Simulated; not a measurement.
# LuBi2Si2, r2SCAN: a self-consistent calculation at fixed positions

Program: an electronic-structure code (development build), plane waves with its own PAW datasets. The cell is a known structure type with other elements put in, then strained and with its atoms displaced. It was generated, and needn't be a real material.

## Input

Lengths are in Å, energies in eV and positions fractional. Keys for the starting density, mixing and convergence are left out.

```yaml
crystal:
  lattice:
    - [-0.075474, 4.617164, 0.036285]
    - [4.622331, -0.075474, 0.005276]
    - [2.267153, 2.227681, -5.268567]
  atoms:
    - { symbol: Lu, position: [0.976037, 0.019083, 0.988996] }
    - { symbol: Bi, position: [0.763203, 0.210877, 0.49264] }
    - { symbol: Bi, position: [0.260468, 0.771045, 0.470068] }
    - { symbol: Si, position: [0.396581, 0.364372, 0.263887] }
    - { symbol: Si, position: [0.618301, 0.625865, 0.735559] }
kpoints:
  mp_grid: { grid: [4, 4, 4], shift: [0.0, 0.0, 0.0] }
magnetization:
  spin_polarized: false
scf:
  occupations: { method: fermi_dirac }
  lower_state_search: "off"
hamiltonian:
  pseudopotentials: { kind: paw }
  xc: r2scan
basis:
  ecutwfc: 500
```

## Result

- Free energy: -40839.1807 eV per cell, -8167.8361 eV per atom (its zero depends on the PAW datasets)
- Energy extrapolated to zero smearing: -40839.1317 eV per cell
- Valence electrons: 63
- k-points at the start of the run: 36
- Spin: not polarised

Electrons near each atom are the smooth valence density's integral over a sphere (radii in Å: Lu 1.40, Bi 1.40, Si 1.40). The spheres may overlap, only waves up to 11 Å⁻¹ are summed, and the values aren't ionic charges.

| Atom | Electrons |
|---|---|
| Lu 1 | 22.68 |
| Bi 2 | 13.19 |
| Bi 3 | 13.17 |
| Si 4 | 3.55 |
| Si 5 | 3.40 |

Long-wave Fourier components of the smooth valence density, as its integral over the cell times exp(-iG·r), in electrons:

| h k l | d, Å | Re | Im |
|---|---|---|---|
| 0 0 1 | 5.289 | -2.57 | -1.30 |
| 1 0 0 | 4.255 | 16.8 | 3.16 |
| 0 1 0 | 4.238 | 21.0 | -2.28 |
| 0 1 1 | 4.230 | 14.7 | -1.55 |
| 1 0 1 | 4.205 | 15.4 | 4.42 |
| 1 -1 0 | 3.320 | 3.18 | 6.88 |
| 1 1 1 | 3.213 | 3.46 | 0.06 |
| 1 -1 -1 | 2.824 | 30.4 | -0.27 |
| 1 0 -1 | 2.824 | 18.6 | 1.11 |
| 0 1 -1 | 2.807 | 13.7 | -2.79 |
| 1 -1 1 | 2.800 | 29.2 | 5.30 |
| 0 1 2 | 2.799 | 18.4 | 0.54 |
| 1 0 2 | 2.780 | 19.2 | 4.92 |
| 1 1 0 | 2.762 | 30.5 | 0.27 |

This state isn't known to be the ground state.
